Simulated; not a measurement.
# Mg2Bi2Ca, a composed functional: a self-consistent calculation at fixed positions

Program: an electronic-structure code (development build), plane waves with its own PAW datasets. The cell is strained, with displaced atoms. It was generated, and needn't be a real material.

## Input

Lengths are in Å, energies in eV and positions fractional. Keys for the starting density, mixing and convergence are left out.

```yaml
crystal:
  lattice:
    - [2.427607, 4.189319, 0.002685]
    - [-2.439903, 4.196418, 0.002526]
    - [0.000259, 0.004885, 8.007444]
  atoms:
    - { symbol: Mg, position: [0.360818, 0.24914, 0.620342] }
    - { symbol: Mg, position: [0.555222, 0.600513, 0.362072] }
    - { symbol: Bi, position: [0.339547, 0.288052, 0.2779] }
    - { symbol: Bi, position: [0.709733, 0.630267, 0.773364] }
    - { symbol: Ca, position: [0.061106, 0.962695, 0.96009] }
kpoints:
  mp_grid: { grid: [3, 3, 1], shift: [0, 0, 0] }
magnetization:
  spin_polarized: false
scf:
  occupations: { method: fermi_dirac }
hamiltonian:
  pseudopotentials: { kind: paw }
  xc:
    exchange: pbe
    correlation: pbe
    exx: { coeff: 0.305, omega: 0.308 }
basis:
  ecutwfc: 420
```

## Result

The hybrid ran on the mesh above. Its free energy and density were then corrected to a 4×4×3 mesh, by adding the change that a PBE run showed between the two meshes.

- Free energy: -30470.0140 eV per cell, -6094.0028 eV per atom (its zero depends on the PAW datasets)
- Valence electrons: 60
- k-points at the start of the run: 5
- Spin: not polarised

Electrons near each atom are the smooth valence density's integral over a sphere (radii in Å: Mg 1.40, Bi 1.40, Ca 1.40). The spheres may overlap, only waves up to 11 Å⁻¹ are summed, and the values aren't ionic charges.

| Atom | Electrons |
|---|---|
| Mg 1 | 8.85 |
| Mg 2 | 9.04 |
| Bi 3 | 13.12 |
| Bi 4 | 13.04 |
| Ca 5 | 8.30 |

Long-wave Fourier components of the smooth valence density, as its integral over the cell times exp(-iG·r), in electrons:

| h k l | d, Å | Re | Im |
|---|---|---|---|
| 0 0 1 | 8.007 | -4.59 | 1.52 |
| 0 1 0 | 4.215 | -9.53 | -4.27 |
| 1 0 0 | 4.204 | -14.6 | -4.68 |
| 1 1 0 | 4.193 | -7.97 | -3.84 |
| 0 0 2 | 4.004 | -14.5 | 9.79 |
| 0 1 1 | 3.731 | 1.38 | 8.85 |
| 0 1 -1 | 3.729 | 17.6 | 4.83 |
| 1 0 1 | 3.724 | 3.75 | 9.41 |
| 1 0 -1 | 3.721 | 25.4 | -3.22 |
| 1 1 1 | 3.716 | 15.3 | -7.11 |
| 1 1 -1 | 3.713 | 1.01 | 1.34 |
| 0 1 2 | 2.904 | 1.54 | -3.53 |
| 0 1 -2 | 2.902 | 22.8 | 6.79 |
| 1 0 2 | 2.900 | 4.23 | -5.03 |

This state isn't known to be the ground state.
